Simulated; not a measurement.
# Cr2C, a composed functional: a self-consistent calculation at fixed positions

Program: an electronic-structure code (development build), plane waves with its own PAW datasets. The cell is a known structure type with other elements put in, at an estimated volume. It was generated, and needn't be a real material.

## Input

Lengths are in Å, energies in eV and positions fractional. Keys for the starting density, mixing and convergence are left out.

```yaml
crystal:
  lattice:
    - [0.0, 2.417822, 2.417822]
    - [2.417822, 0.0, 2.417822]
    - [2.417822, 2.417822, 0.0]
  atoms:
    - { symbol: Cr, position: [0.25, 0.25, 0.25], spin: -3.0 }
    - { symbol: Cr, position: [0.75, 0.75, 0.75], spin: 3.0 }
    - { symbol: C, position: [0.0, 0.0, 0.0] }
kpoints:
  mp_grid: { grid: [6, 6, 6], shift: [0, 0, 0] }
magnetization:
  spin_polarized: true
scf:
  occupations: { method: fermi_dirac, width: 0.0691 }
hamiltonian:
  pseudopotentials: { kind: paw }
  xc: { preset: r2scan0, exx: 0.333 }
basis:
  ecutwfc: 500
```

## Result

- Free energy: -7009.5985 eV per cell, -2336.5328 eV per atom (its zero depends on the PAW datasets)
- Energy extrapolated to zero smearing: -7009.5967 eV per cell
- Valence electrons: 32
- k-points at the start of the run: 16
- Spin: collinear
- Total spin moment of the cell: about 0.1 μB

Electrons near each atom are the smooth valence density's integral over a sphere (radii in Å: Cr 1.40, C 1.06). The spheres may overlap, only waves up to 11 Å⁻¹ are summed, and the values aren't ionic charges. The spin moments are the program's own, from other spheres that don't overlap.

| Atom | Electrons | Spin moment, μB |
|---|---|---|
| Cr 1 | 14.36 | -2.65 |
| Cr 2 | 14.38 | 2.73 |
| C 3 | 4.16 | 0.01 |

Long-wave Fourier components of the smooth valence density, as its integral over the cell times exp(-iG·r), in electrons:

| h k l | d, Å | Re | Im |
|---|---|---|---|
| 0 0 1 | 2.792 | 2.22 | 0.01 |
| 0 1 0 | 2.792 | 2.22 | 0.01 |
| 1 0 0 | 2.792 | 2.22 | 0.01 |
| 1 1 1 | 2.792 | 2.22 | -0.01 |
| 0 1 1 | 2.418 | -14.2 | 0.00 |
| 1 0 1 | 2.418 | -14.2 | 0.00 |
| 1 1 0 | 2.418 | -14.2 | 0.00 |
| 1 2 1 | 1.710 | 11.7 | 0.00 |
| 1 -1 0 | 1.710 | 11.7 | 0.00 |
| 2 1 1 | 1.710 | 11.7 | 0.00 |
| 0 1 -1 | 1.710 | 11.7 | 0.00 |
| 1 0 -1 | 1.710 | 11.7 | 0.00 |
| 1 1 2 | 1.710 | 11.7 | 0.00 |
| 0 1 2 | 1.458 | 0.33 | 0.00 |

A later search on this cell and these settings reached a lower state, so the state above isn't the ground state.
